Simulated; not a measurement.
# AgO2Fe, r2SCAN0: a self-consistent calculation at fixed positions

Program: an electronic-structure code (development build), plane waves with its own PAW datasets. The cell is strained, with displaced atoms. It was generated, and needn't be a real material.

## Input

Lengths are in Å, energies in eV and positions fractional. Keys for the starting density, mixing and convergence are left out.

```yaml
crystal:
  lattice:
    - [3.077378, 0.036348, -0.030929]
    - [-1.50721, 2.654297, 0.04196]
    - [-1.59126, 0.935028, 6.222813]
  atoms:
    - { symbol: Ag, position: [0.049557, 0.065364, 0.973161] }
    - { symbol: O, position: [0.078897, 0.874164, 0.352715] }
    - { symbol: O, position: [0.82202, 0.101092, 0.663116] }
    - { symbol: Fe, position: [0.407227, 0.47529, 0.513907], spin: 4.0 }
kpoints:
  mp_grid: { grid: [4, 4, 2], shift: [0, 0, 0] }
magnetization:
  spin_polarized: true
scf:
  occupations: { method: gaussian, width: 0.0186 }
hamiltonian:
  pseudopotentials: { kind: paw }
  xc: r2scan0
basis:
  ecutwfc: 500
```

## Result

The hybrid ran on the mesh above. Its free energy and density were then corrected to a 7×7×3 mesh, by adding the change that an r2SCAN run showed between the two meshes.

- Free energy: -13222.9726 eV per cell, -3305.7432 eV per atom (its zero depends on the PAW datasets)
- Valence electrons: 47
- k-points at the start of the run: 20
- Spin: collinear
- Total spin moment of the cell: about 5.0 μB

Electrons near each atom are the smooth valence density's integral over a sphere (radii in Å: Ag 1.40, O 0.95, Fe 1.40). The spheres may overlap, only waves up to 11 Å⁻¹ are summed, and the values aren't ionic charges. The spin moments are the program's own, from other spheres that don't overlap.

| Atom | Electrons | Spin moment, μB |
|---|---|---|
| Ag 1 | 18.15 | 0.02 |
| O 2 | 5.74 | 0.31 |
| O 3 | 5.85 | 0.25 |
| Fe 4 | 15.81 | 4.01 |

Long-wave Fourier components of the smooth valence density, as the integral over the cell of the density times exp(-iG·r), in electrons:

| h k l | d, Å | Re | Im |
|---|---|---|---|
| 0 0 1 | 6.197 | -3.88 | 4.38 |
| 0 0 2 | 3.098 | 20.0 | 2.71 |
| 1 0 0 | 2.663 | 7.79 | -7.44 |
| 0 1 0 | 2.637 | 6.52 | -5.66 |
| 1 -1 -1 | 2.623 | 8.71 | -4.01 |
| 1 0 -1 | 2.593 | 19.5 | 1.75 |
| 0 1 1 | 2.582 | 21.9 | -1.96 |
| 1 -1 0 | 2.520 | 20.3 | 5.33 |
| 1 0 1 | 2.323 | 11.4 | 1.21 |
| 1 -1 -2 | 2.322 | 11.0 | 0.71 |
| 0 1 -1 | 2.296 | 10.5 | -4.10 |
| 0 1 2 | 2.191 | -5.64 | -0.39 |
| 1 0 -2 | 2.190 | -4.84 | -14.5 |
| 1 -1 1 | 2.124 | -5.00 | -1.54 |

This state isn't known to be the ground state. The atoms' spin moments are those before the correction to the finer mesh. A hybrid can settle in a wrong state on a partly filled d or f shell, so these values are doubtful.
